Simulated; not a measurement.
# MnGeIr, PBE: a self-consistent calculation at fixed positions

Program: an electronic-structure code (development build), plane waves with its own PAW datasets. The cell is a known structure type with other elements put in, then strained and with its atoms displaced. It was generated, and needn't be a real material.

## Input

Lengths are in Å, energies in eV and positions fractional. Keys for the starting density, mixing and convergence are left out.

```yaml
crystal:
  lattice:
    - [0.002614, 2.847673, 2.866177]
    - [2.857126, -0.00225, 2.871042]
    - [2.863805, 2.859216, -0.008929]
  atoms:
    - { symbol: Mn, position: [0.999167, 0.991255, 0.995369] }
    - { symbol: Ge, position: [0.27413, 0.238085, 0.237575] }
    - { symbol: Ir, position: [0.504901, 0.494167, 0.521414] }
kpoints:
  mp_grid: { grid: [6, 5, 5], shift: [0.5, 0.0, 0.5] }
magnetization:
  spin_polarized: false
scf:
  occupations: { method: fermi_dirac }
  lower_state_search: "off"
hamiltonian:
  pseudopotentials: { kind: paw }
  xc: pbe
basis:
  ecutwfc: 420
```

## Result

- Free energy: -20128.1831 eV per cell, -6709.3944 eV per atom (its zero depends on the PAW datasets)
- Energy extrapolated to zero smearing: -20128.0810 eV per cell
- Valence electrons: 46
- k-points at the start of the run: 75
- Spin: not polarised

Electrons near each atom are the smooth valence density's integral over a sphere (radii in Å: Mn 1.40, Ge 1.40, Ir 1.40). The spheres may overlap, only waves up to 11 Å⁻¹ are summed, and the values aren't ionic charges.

| Atom | Electrons |
|---|---|
| Mn 1 | 14.57 |
| Ge 2 | 13.70 |
| Ir 3 | 16.06 |

Long-wave Fourier components of the smooth valence density, as its integral over the cell times exp(-iG·r), in electrons:

| h k l | d, Å | Re | Im |
|---|---|---|---|
| 0 0 1 | 3.316 | 1.02 | -8.35 |
| 0 1 0 | 3.305 | 0.89 | -9.92 |
| 1 1 1 | 3.302 | 0.18 | 12.5 |
| 1 0 0 | 3.298 | -1.40 | -9.63 |
| 1 1 0 | 2.873 | 10.2 | 1.41 |
| 0 1 1 | 2.859 | 10.1 | -1.54 |
| 1 0 1 | 2.854 | 9.97 | -0.52 |
| 0 1 -1 | 2.030 | 20.7 | 1.16 |
| 1 0 -1 | 2.028 | 20.5 | -1.26 |
| 1 2 1 | 2.025 | 20.6 | 1.12 |
| 1 1 2 | 2.023 | 20.5 | -0.03 |
| 2 1 1 | 2.020 | 20.5 | -1.30 |
| 1 -1 0 | 2.017 | 20.4 | -2.41 |
| 1 1 -1 | 1.734 | 1.20 | -6.69 |

This state isn't known to be the ground state.
